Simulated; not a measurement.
# BrBi2O4Yb, r2SCAN: a self-consistent calculation at fixed positions

Program: an electronic-structure code (development build), plane waves with its own PAW datasets. The cell matches entry 1526529 of the Crystallography Open Database, at 1.038 times its volume per atom.

## Input

Lengths are in Å, energies in eV and positions fractional. Keys for the starting density, mixing and convergence are left out.

```yaml
crystal:
  lattice:
    - [3.897403, 0.0, 0.0]
    - [0.0, 3.897403, 0.0]
    - [0.0, 0.0, 9.245055]
  atoms:
    - { symbol: Br, position: [0.0, 0.0, 0.5] }
    - { symbol: Bi, position: [0.5, 0.5, 0.7293] }
    - { symbol: Bi, position: [0.5, 0.5, 0.2707] }
    - { symbol: O, position: [0.5, 0.0, 0.851] }
    - { symbol: O, position: [0.0, 0.5, 0.851] }
    - { symbol: O, position: [0.5, 0.0, 0.149] }
    - { symbol: O, position: [0.0, 0.5, 0.149] }
    - { symbol: Yb, position: [0.0, 0.0, 0.0] }
kpoints:
  mp_grid: { grid: [5, 5, 2], shift: [0.0, 0.0, 0.0] }
magnetization:
  spin_polarized: false
scf:
  occupations: { method: fermi_dirac }
  lower_state_search: standard
hamiltonian:
  pseudopotentials: { kind: paw }
  xc: r2scan
total_charge: -1
basis:
  ecutwfc: 500
```

## Result

- Free energy: -43689.6589 eV per cell, -5461.2074 eV per atom (its zero depends on the PAW datasets)
- Energy extrapolated to zero smearing: -43689.5674 eV per cell
- Valence electrons: 86
- k-points at the start of the run: 12
- Spin: not polarised

Electrons near each atom are the smooth valence density's integral over a sphere (radii in Å: Br 1.40, Bi 1.40, O 0.95, Yb 1.40). The spheres may overlap, only waves up to 11 Å⁻¹ are summed, and the values aren't ionic charges.

| Atom | Electrons |
|---|---|
| Br 1 | 6.17 |
| Bi 2 | 12.80 |
| Bi 3 | 12.80 |
| O 4 | 5.73 |
| O 5 | 5.73 |
| O 6 | 5.73 |
| O 7 | 5.73 |
| Yb 8 | 22.18 |

Long-wave Fourier components of the smooth valence density, as its integral over the cell times exp(-iG·r), in electrons:

| h k l | d, Å | Re | Im |
|---|---|---|---|
| 0 0 1 | 9.245 | 26.7 | 0.00 |
| 0 0 2 | 4.622 | -2.71 | 0.00 |
| 0 1 0 | 3.897 | 3.36 | 0.00 |
| 1 0 0 | 3.897 | 3.36 | 0.00 |
| 0 1 1 | 3.591 | 16.8 | 0.00 |
| 0 1 -1 | 3.591 | 16.8 | 0.00 |
| 1 0 1 | 3.591 | 16.8 | 0.00 |
| 1 0 -1 | 3.591 | 16.8 | 0.00 |
| 0 0 3 | 3.082 | 2.36 | 0.00 |
| 0 1 2 | 2.980 | 34.3 | 0.00 |
| 0 1 -2 | 2.980 | 34.3 | 0.00 |
| 1 0 2 | 2.980 | 34.3 | 0.00 |
| 1 0 -2 | 2.980 | 34.3 | 0.00 |
| 1 1 0 | 2.756 | 15.2 | 0.00 |

This state isn't known to be the ground state.
